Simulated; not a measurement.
# Pd4Sn4, a composed functional: a self-consistent calculation at fixed positions

Program: an electronic-structure code (development build), plane waves with its own PAW datasets. The cell is strained, with displaced atoms. It was generated, and needn't be a real material.

## Input

Lengths are in Å, energies in eV and positions fractional. Keys for the starting density, mixing and convergence are left out.

```yaml
crystal:
  lattice:
    - [6.921811, 3.814679, -0.001524]
    - [-2.321816, 3.839873, 0.009437]
    - [-0.007044, 0.009939, 5.50739]
  atoms:
    - { symbol: Pd, position: [0.988679, 0.982957, 0.024218] }
    - { symbol: Pd, position: [0.509032, 0.498071, 0.984436] }
    - { symbol: Pd, position: [0.98938, 0.023842, 0.494886] }
    - { symbol: Pd, position: [0.474933, 0.494928, 0.493331] }
    - { symbol: Sn, position: [0.169039, 0.538612, 0.24728] }
    - { symbol: Sn, position: [0.657503, 0.986081, 0.269996] }
    - { symbol: Sn, position: [0.322326, 0.015675, 0.753977] }
    - { symbol: Sn, position: [0.861186, 0.509591, 0.757123] }
kpoints:
  mp_grid: { grid: [3, 4, 3], shift: [0.0, 0.5, 0.0] }
magnetization:
  spin_polarized: false
scf:
  occupations: { method: fermi_dirac }
  lower_state_search: "off"
hamiltonian:
  pseudopotentials: { kind: paw }
  xc: { exchange: { rpw86: 0.14, pbe: 0.86 }, correlation: pbe }
basis:
  ecutwfc: 420
```

## Result

- Free energy: -52043.5111 eV per cell, -6505.4389 eV per atom (its zero depends on the PAW datasets)
- Energy extrapolated to zero smearing: -52043.4510 eV per cell
- Valence electrons: 128
- k-points at the start of the run: 18
- Spin: not polarised

Electrons near each atom are the smooth valence density's integral over a sphere (radii in Å: Pd 1.40, Sn 1.40). The spheres may overlap, only waves up to 11 Å⁻¹ are summed, and the values aren't ionic charges.

| Atom | Electrons |
|---|---|
| Pd 1 | 17.25 |
| Pd 2 | 17.16 |
| Pd 3 | 17.24 |
| Pd 4 | 17.21 |
| Sn 5 | 12.09 |
| Sn 6 | 12.06 |
| Sn 7 | 12.06 |
| Sn 8 | 12.08 |

Long-wave Fourier components of the smooth valence density, as its integral over the cell times exp(-iG·r), in electrons:

| h k l | d, Å | Re | Im |
|---|---|---|---|
| 1 0 0 | 7.897 | 1.95 | -1.52 |
| 0 0 1 | 5.507 | -0.68 | -1.93 |
| 1 0 -1 | 4.518 | -0.21 | 2.80 |
| 1 0 1 | 4.517 | 1.68 | 1.30 |
| 0 1 0 | 4.484 | -0.01 | 1.80 |
| 1 -1 0 | 3.968 | 34.3 | 1.99 |
| 2 0 0 | 3.949 | 37.5 | 6.61 |
| 1 1 0 | 3.833 | 33.8 | 4.96 |
| 0 1 1 | 3.484 | 1.97 | 0.29 |
| 0 1 -1 | 3.470 | -4.94 | 6.73 |
| 1 -1 -1 | 3.225 | -28.6 | -7.09 |
| 1 -1 1 | 3.213 | 29.0 | -6.61 |
| 2 0 -1 | 3.209 | 30.1 | -3.31 |
| 2 0 1 | 3.209 | -29.1 | -4.11 |

This state isn't known to be the ground state.
